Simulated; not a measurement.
# W2Cl2F4H4, a composed functional: a self-consistent calculation at fixed positions

Program: an electronic-structure code (development build), plane waves with its own PAW datasets. The cell is a known structure type with other elements put in, then strained and with its atoms displaced. It was generated, and needn't be a real material.

## Input

Lengths are in Å, energies in eV and positions fractional. Keys for the starting density, mixing and convergence are left out.

```yaml
crystal:
  lattice:
    - [6.200605, -0.096241, 0.006927]
    - [-0.055453, 3.522588, -0.045612]
    - [-1.778983, -0.052838, 6.329736]
  atoms:
    - { symbol: W, position: [0.284171, 0.262702, 0.108557] }
    - { symbol: W, position: [0.723701, 0.76357, 0.897689] }
    - { symbol: Cl, position: [0.22619, 0.754154, 0.427193] }
    - { symbol: Cl, position: [0.772122, 0.240793, 0.572373] }
    - { symbol: F, position: [0.103433, 0.754893, 0.916229] }
    - { symbol: F, position: [0.890267, 0.236538, 0.095267] }
    - { symbol: H, position: [0.135234, 0.74893, 0.769462] }
    - { symbol: H, position: [0.881366, 0.242673, 0.239815] }
    - { symbol: F, position: [0.549961, 0.744732, 0.159634] }
    - { symbol: F, position: [0.448941, 0.24436, 0.839257] }
    - { symbol: H, position: [0.654727, 0.73731, 0.30317] }
    - { symbol: H, position: [0.345597, 0.256563, 0.6948] }
kpoints:
  mp_grid: { grid: [3, 5, 3], shift: [0.0, 0.5, 0.0] }
magnetization:
  spin_polarized: false
scf:
  occupations: { method: fermi_dirac, width: 0.034 }
  lower_state_search: "off"
hamiltonian:
  pseudopotentials: { kind: paw }
  xc: { exchange: { b88: 0.19, rpw86: 0.81 }, correlation: pbe }
basis:
  ecutwfc: 420
```

## Result

- Free energy: -26392.7622 eV per cell, -2199.3968 eV per atom (its zero depends on the PAW datasets)
- Energy extrapolated to zero smearing: -26392.7397 eV per cell
- Valence electrons: 74
- k-points at the start of the run: 23
- Spin: not polarised

Electrons near each atom are the smooth valence density's integral over a sphere (radii in Å: W 1.40, Cl 1.28, F 0.96, H 0.66). The spheres may overlap, only waves up to 11 Å⁻¹ are summed, and the values aren't ionic charges.

| Atom | Electrons |
|---|---|
| W 1 | 12.20 |
| W 2 | 12.21 |
| Cl 3 | 6.18 |
| Cl 4 | 6.17 |
| F 5 | 6.82 |
| F 6 | 6.86 |
| H 7 | 0.83 |
| H 8 | 1.01 |
| F 9 | 6.84 |
| F 10 | 6.83 |
| H 11 | 0.93 |
| H 12 | 0.93 |

Long-wave Fourier components of the smooth valence density, as its integral over the cell times exp(-iG·r), in electrons:

| h k l | d, Å | Re | Im |
|---|---|---|---|
| 0 0 1 | 6.330 | 25.4 | -0.74 |
| 1 0 0 | 5.968 | -4.64 | 0.21 |
| 1 0 -1 | 5.081 | 5.94 | 0.21 |
| 1 0 1 | 3.854 | -8.06 | 0.31 |
| 0 1 0 | 3.520 | 1.03 | 0.01 |
| 1 0 -2 | 3.173 | 7.94 | -0.01 |
| 0 0 2 | 3.165 | 6.60 | -0.47 |
| 0 1 -1 | 3.111 | 3.11 | -0.52 |
| 1 -1 0 | 3.083 | 5.01 | 0.93 |
| 0 1 1 | 3.044 | -2.39 | 1.38 |
| 2 0 -1 | 3.034 | -0.95 | 0.35 |
| 1 1 0 | 2.984 | -3.79 | 1.92 |
| 2 0 0 | 2.984 | -9.51 | 0.75 |
| 1 -1 -1 | 2.909 | 1.54 | 0.95 |

This state isn't known to be the ground state.
